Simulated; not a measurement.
# CaNaMgC2O6, r2SCAN: a self-consistent calculation at fixed positions

Program: an electronic-structure code (development build), plane waves with its own PAW datasets. The cell is a crystal's, with a point defect. It was generated, and needn't be a real material.

## Input

Lengths are in Å, energies in eV and positions fractional. Keys for the starting density, mixing and convergence are left out.

```yaml
crystal:
  lattice:
    - [2.69006, 4.452984, -0.059998]
    - [-2.56408, 4.380249, -0.023942]
    - [-0.081898, -2.998044, 5.405687]
  atoms:
    - { symbol: Ca, position: [0.196115, 0.21983, 0.620952] }
    - { symbol: Na, position: [0.796899, 0.793074, 0.412034] }
    - { symbol: Mg, position: [0.991993, 0.004719, 0.003572] }
    - { symbol: C, position: [0.592118, 0.590172, 0.767676] }
    - { symbol: C, position: [0.41342, 0.420529, 0.232499] }
    - { symbol: O, position: [0.799495, 0.295924, 0.760403] }
    - { symbol: O, position: [0.664238, 0.7986, 0.759989] }
    - { symbol: O, position: [0.290676, 0.680555, 0.76683] }
    - { symbol: O, position: [0.201296, 0.711991, 0.228031] }
    - { symbol: O, position: [0.331641, 0.205406, 0.247135] }
    - { symbol: O, position: [0.683817, 0.339424, 0.22901] }
kpoints:
  mp_grid: { grid: [4, 4, 4], shift: [0.5, 0.5, 0.5] }
magnetization:
  spin_polarized: false
scf:
  occupations: { method: fermi_dirac }
  lower_state_search: "off"
hamiltonian:
  pseudopotentials: { kind: paw }
  xc: r2scan
basis:
  ecutwfc: 500
```

## Result

- Free energy: -9156.7028 eV per cell, -832.4275 eV per atom (its zero depends on the PAW datasets)
- Energy extrapolated to zero smearing: -9156.6451 eV per cell
- Valence electrons: 73
- k-points at the start of the run: 32
- Spin: not polarised

Electrons near each atom are the smooth valence density's integral over a sphere (radii in Å: Ca 1.40, Na 1.40, Mg 1.40, C 1.06, O 0.95). The spheres may overlap, only waves up to 11 Å⁻¹ are summed, and the values aren't ionic charges.

| Atom | Electrons |
|---|---|
| Ca 1 | 8.42 |
| Na 2 | 8.34 |
| Mg 3 | 9.33 |
| C 4 | 5.29 |
| C 5 | 5.41 |
| O 6 | 5.91 |
| O 7 | 5.99 |
| O 8 | 5.85 |
| O 9 | 5.90 |
| O 10 | 5.86 |
| O 11 | 6.01 |

Long-wave Fourier components of the smooth valence density, as its integral over the cell times exp(-iG·r), in electrons:

| h k l | d, Å | Re | Im |
|---|---|---|---|
| 0 0 1 | 5.377 | -0.27 | 1.07 |
| 1 0 0 | 4.372 | 2.34 | 0.55 |
| 0 1 0 | 4.301 | 1.92 | 0.58 |
| 1 1 -1 | 4.279 | 4.05 | 0.78 |
| 1 0 -1 | 4.014 | 7.34 | -1.99 |
| 0 1 -1 | 3.899 | 7.23 | -1.03 |
| 1 1 0 | 3.842 | 6.86 | 0.50 |
| 1 1 -2 | 3.006 | -0.32 | 3.55 |
| 0 1 1 | 2.994 | 1.13 | -1.14 |
| 1 0 1 | 2.991 | 0.44 | -0.52 |
| 0 0 2 | 2.688 | -18.0 | -0.21 |
| 1 0 -2 | 2.663 | 25.7 | 3.46 |
| 1 -1 0 | 2.626 | 13.0 | 0.39 |
| 0 1 -2 | 2.611 | 25.1 | 1.32 |

This state isn't known to be the ground state.
